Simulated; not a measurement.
# ZnTe, a composed functional: a self-consistent calculation at fixed positions

Program: an electronic-structure code (development build), plane waves with its own PAW datasets. The cell matches entry 1523214 of the Crystallography Open Database, at 1.015 times its volume per atom.

## Input

Lengths are in Å, energies in eV and positions fractional. Keys for the starting density, mixing and convergence are left out.

```yaml
crystal:
  lattice:
    - [0.0, 3.054256, 3.054256]
    - [3.054256, 0.0, 3.054256]
    - [3.054256, 3.054256, 0.0]
  atoms:
    - { symbol: Zn, position: [0.0, 0.0, 0.0] }
    - { symbol: Te, position: [0.25, 0.25, 0.25] }
kpoints:
  mp_grid: { grid: [3, 3, 3], shift: [0, 0, 0] }
magnetization:
  spin_polarized: false
scf:
  occupations: { method: fermi_dirac }
hamiltonian:
  pseudopotentials: { kind: paw }
  xc: { preset: r2scan0, exx: 0.318 }
basis:
  ecutwfc: 500
```

## Result

The hybrid ran on the mesh above. Its free energy and density were then corrected to a 5×5×5 mesh, by adding the change that an r2SCAN run showed between the two meshes.

- Free energy: -10320.0191 eV per cell, -5160.0096 eV per atom (its zero depends on the PAW datasets)
- Valence electrons: 28
- k-points at the start of the run: 4
- Spin: not polarised

Electrons near each atom are the smooth valence density's integral over a sphere (radii in Å: Zn 1.40, Te 1.40). The spheres may overlap, only waves up to 11 Å⁻¹ are summed, and the values aren't ionic charges.

| Atom | Electrons |
|---|---|
| Zn 1 | 11.17 |
| Te 2 | 14.28 |

Long-wave Fourier components of the smooth valence density, as its integral over the cell times exp(-iG·r), in electrons:

| h k l | d, Å | Re | Im |
|---|---|---|---|
| 0 0 1 | 3.527 | 9.13 | -10.7 |
| 0 1 0 | 3.527 | 9.13 | -10.7 |
| 1 0 0 | 3.527 | 9.13 | -10.7 |
| 1 1 1 | 3.527 | 9.13 | 10.7 |
| 0 1 1 | 3.054 | -1.04 | 0.00 |
| 1 0 1 | 3.054 | -1.04 | 0.00 |
| 1 1 0 | 3.054 | -1.04 | 0.00 |
| 0 1 -1 | 2.160 | 13.4 | 0.00 |
| 1 0 -1 | 2.160 | 13.4 | 0.00 |
| 1 1 2 | 2.160 | 13.4 | 0.00 |
| 1 2 1 | 2.160 | 13.4 | 0.00 |
| 1 -1 0 | 2.160 | 13.4 | 0.00 |
| 2 1 1 | 2.160 | 13.4 | 0.00 |
| 0 1 2 | 1.842 | 5.99 | 5.27 |

This state isn't known to be the ground state.
